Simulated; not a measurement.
# Cl12Ru4, a composed functional: a self-consistent calculation at fixed positions

Program: an electronic-structure code (development build), plane waves with its own PAW datasets. The cell is strained, with displaced atoms. It was generated, and needn't be a real material.

## Input

Lengths are in Å, energies in eV and positions fractional. Keys for the starting density, mixing and convergence are left out.

```yaml
crystal:
  lattice:
    - [11.00109, -0.060218, -0.125342]
    - [-0.032079, 5.784389, -0.03133]
    - [-0.072366, -0.033955, 6.195969]
  atoms:
    - { symbol: Cl, position: [0.580132, 0.274661, 0.582] }
    - { symbol: Cl, position: [0.88161, 0.27938, 0.58457] }
    - { symbol: Cl, position: [0.101919, 0.747813, 0.389164] }
    - { symbol: Cl, position: [0.402865, 0.760066, 0.42346] }
    - { symbol: Ru, position: [0.239892, 0.988026, 0.265881] }
    - { symbol: Ru, position: [0.240842, 0.474993, 0.235227] }
    - { symbol: Ru, position: [0.738517, 0.005415, 0.723077] }
    - { symbol: Ru, position: [0.764783, 0.557047, 0.738465] }
    - { symbol: Cl, position: [0.41753, 0.304672, 0.105571] }
    - { symbol: Cl, position: [0.091202, 0.270155, 0.098711] }
    - { symbol: Cl, position: [0.895896, 0.771889, 0.905549] }
    - { symbol: Cl, position: [0.608624, 0.743095, 0.934573] }
    - { symbol: Cl, position: [0.258092, 0.242479, 0.570295] }
    - { symbol: Cl, position: [0.747866, 0.725952, 0.422589] }
    - { symbol: Cl, position: [0.259761, 0.772984, 0.894736] }
    - { symbol: Cl, position: [0.781595, 0.279936, 0.066067] }
kpoints:
  mp_grid: { grid: [2, 3, 3], shift: [0.0, 0.0, 0.5] }
magnetization:
  spin_polarized: false
scf:
  occupations: { method: fermi_dirac }
  lower_state_search: "off"
hamiltonian:
  pseudopotentials: { kind: paw }
  xc:
    exchange: { pbe: { weight: 1.0, kappa: 1.294, mu: 0.2749 } }
    correlation: pbe
basis:
  ecutwfc: 420
```

## Result

- Free energy: -36848.7872 eV per cell, -2303.0492 eV per atom (its zero depends on the PAW datasets)
- Energy extrapolated to zero smearing: -36848.5870 eV per cell
- Valence electrons: 148
- k-points at the start of the run: 10
- Spin: not polarised

Electrons near each atom are the smooth valence density's integral over a sphere (radii in Å: Cl 1.28, Ru 1.40). The spheres may overlap, only waves up to 11 Å⁻¹ are summed, and the values aren't ionic charges.

| Atom | Electrons |
|---|---|
| Cl 1 | 6.14 |
| Cl 2 | 6.30 |
| Cl 3 | 6.33 |
| Cl 4 | 6.17 |
| Ru 5 | 15.01 |
| Ru 6 | 15.09 |
| Ru 7 | 14.91 |
| Ru 8 | 15.44 |
| Cl 9 | 6.18 |
| Cl 10 | 6.33 |
| Cl 11 | 6.37 |
| Cl 12 | 6.20 |
| Cl 13 | 6.18 |
| Cl 14 | 6.30 |
| Cl 15 | 6.11 |
| Cl 16 | 6.14 |

Long-wave Fourier components of the smooth valence density, as the integral over the cell of the density times exp(-iG·r), in electrons:

| h k l | d, Å | Re | Im |
|---|---|---|---|
| 1 0 0 | 10.998 | 1.41 | 1.06 |
| 0 0 1 | 6.194 | -4.10 | -1.07 |
| 0 1 0 | 5.784 | -3.63 | 3.62 |
| 2 0 0 | 5.499 | -60.3 | 1.01 |
| 1 0 -1 | 5.452 | 58.2 | 0.91 |
| 1 0 1 | 5.345 | -53.4 | -3.30 |
| 1 -1 0 | 5.143 | 4.12 | -1.70 |
| 1 1 0 | 5.096 | -5.65 | -1.90 |
| 0 1 -1 | 4.251 | 1.98 | -2.24 |
| 0 1 1 | 4.204 | -9.21 | 2.75 |
| 2 0 -1 | 4.161 | 9.27 | 2.65 |
| 2 0 1 | 4.066 | -1.27 | -2.16 |
| 2 -1 0 | 4.008 | -2.88 | 1.05 |
| 1 1 -1 | 3.975 | 0.45 | 4.61 |

This state isn't known to be the ground state.
